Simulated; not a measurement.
# S8Tl4Au2P2, a composed functional: a self-consistent calculation at fixed positions

Program: an electronic-structure code (development build), plane waves with its own PAW datasets. The cell is a slab in vacuum. It was generated, and needn't be a real material.

## Input

Lengths are in Å, energies in eV and positions fractional. Keys for the starting density, mixing and convergence are left out.

```yaml
crystal:
  lattice:
    - [19.235171, 0.0, 0.0]
    - [0.220699, -6.929408, 0.0]
    - [0.0, 0.0, 11.951562]
  atoms:
    - { symbol: S, position: [0.74323, 0.497666, 0.085519] }
    - { symbol: S, position: [0.005594, 0.993418, 0.066425] }
    - { symbol: S, position: [0.007364, 0.521043, 0.071218] }
    - { symbol: S, position: [0.740451, 0.012843, 0.083632] }
    - { symbol: Tl, position: [0.206436, 0.275014, 0.134995] }
    - { symbol: Tl, position: [0.537986, 0.755564, 0.02255] }
    - { symbol: S, position: [0.907924, 0.265289, 0.234636] }
    - { symbol: S, position: [0.389232, 0.763801, 0.187298] }
    - { symbol: Au, position: [0.647642, 0.524803, 0.208348] }
    - { symbol: Au, position: [0.642963, 0.01616, 0.209993] }
    - { symbol: P, position: [0.005084, 0.268021, 0.17287] }
    - { symbol: P, position: [0.288796, 0.769584, 0.252659] }
    - { symbol: Tl, position: [0.41931, 0.272369, 0.221059] }
    - { symbol: Tl, position: [0.870751, 0.773304, 0.206698] }
    - { symbol: S, position: [0.533084, 0.237529, 0.015079] }
    - { symbol: S, position: [0.213597, 0.77206, 0.14001] }
kpoints:
  mp_grid: { grid: [1, 3, 1], shift: [0.0, 0.5, 0.0] }
magnetization:
  spin_polarized: false
scf:
  occupations: { method: fermi_dirac }
  lower_state_search: "off"
hamiltonian:
  pseudopotentials: { kind: paw }
  xc: { exchange: rpbe, correlation: pbe }
basis:
  ecutwfc: 420
```

## Result

- Free energy: -80921.2195 eV per cell, -5057.5762 eV per atom (its zero depends on the PAW datasets)
- Energy extrapolated to zero smearing: -80920.9876 eV per cell
- Valence electrons: 148
- k-points at the start of the run: 2
- Spin: not polarised

Electrons near each atom are the smooth valence density's integral over a sphere (radii in Å: S 1.32, Tl 1.40, Au 1.40, P 1.39). The spheres may overlap, only waves up to 11 Å⁻¹ are summed, and the values aren't ionic charges.

| Atom | Electrons |
|---|---|
| S 1 | 4.98 |
| S 2 | 5.06 |
| S 3 | 5.18 |
| S 4 | 4.96 |
| Tl 5 | 11.06 |
| Tl 6 | 11.08 |
| S 7 | 5.32 |
| S 8 | 5.31 |
| Au 9 | 17.66 |
| Au 10 | 17.63 |
| P 11 | 4.82 |
| P 12 | 4.79 |
| Tl 13 | 11.09 |
| Tl 14 | 11.09 |
| S 15 | 4.93 |
| S 16 | 5.40 |

Long-wave Fourier components of the smooth valence density, as the integral over the cell of the density times exp(-iG·r), in electrons:

| h k l | d, Å | Re | Im |
|---|---|---|---|
| 1 0 0 | 19.225 | -23.2 | 25.0 |
| 0 0 1 | 11.952 | 69.9 | -106 |
| 1 0 1 | 10.150 | 9.79 | 24.2 |
| 1 0 -1 | 10.150 | -27.7 | -4.79 |
| 2 0 0 | 9.613 | 1.06 | -18.8 |
| 2 0 1 | 7.490 | -1.31 | -5.86 |
| 2 0 -1 | 7.490 | 16.2 | -26.2 |
| 0 1 0 | 6.929 | 0.07 | 1.62 |
| 1 1 0 | 6.586 | -10.7 | -1.12 |
| 1 -1 0 | 6.454 | 9.80 | 4.73 |
| 3 0 0 | 6.409 | 18.6 | 22.5 |
| 0 1 1 | 5.995 | -1.70 | 3.44 |
| 0 1 -1 | 5.995 | 2.01 | 2.31 |
| 0 0 2 | 5.976 | -38.2 | -68.4 |

This state isn't known to be the ground state.
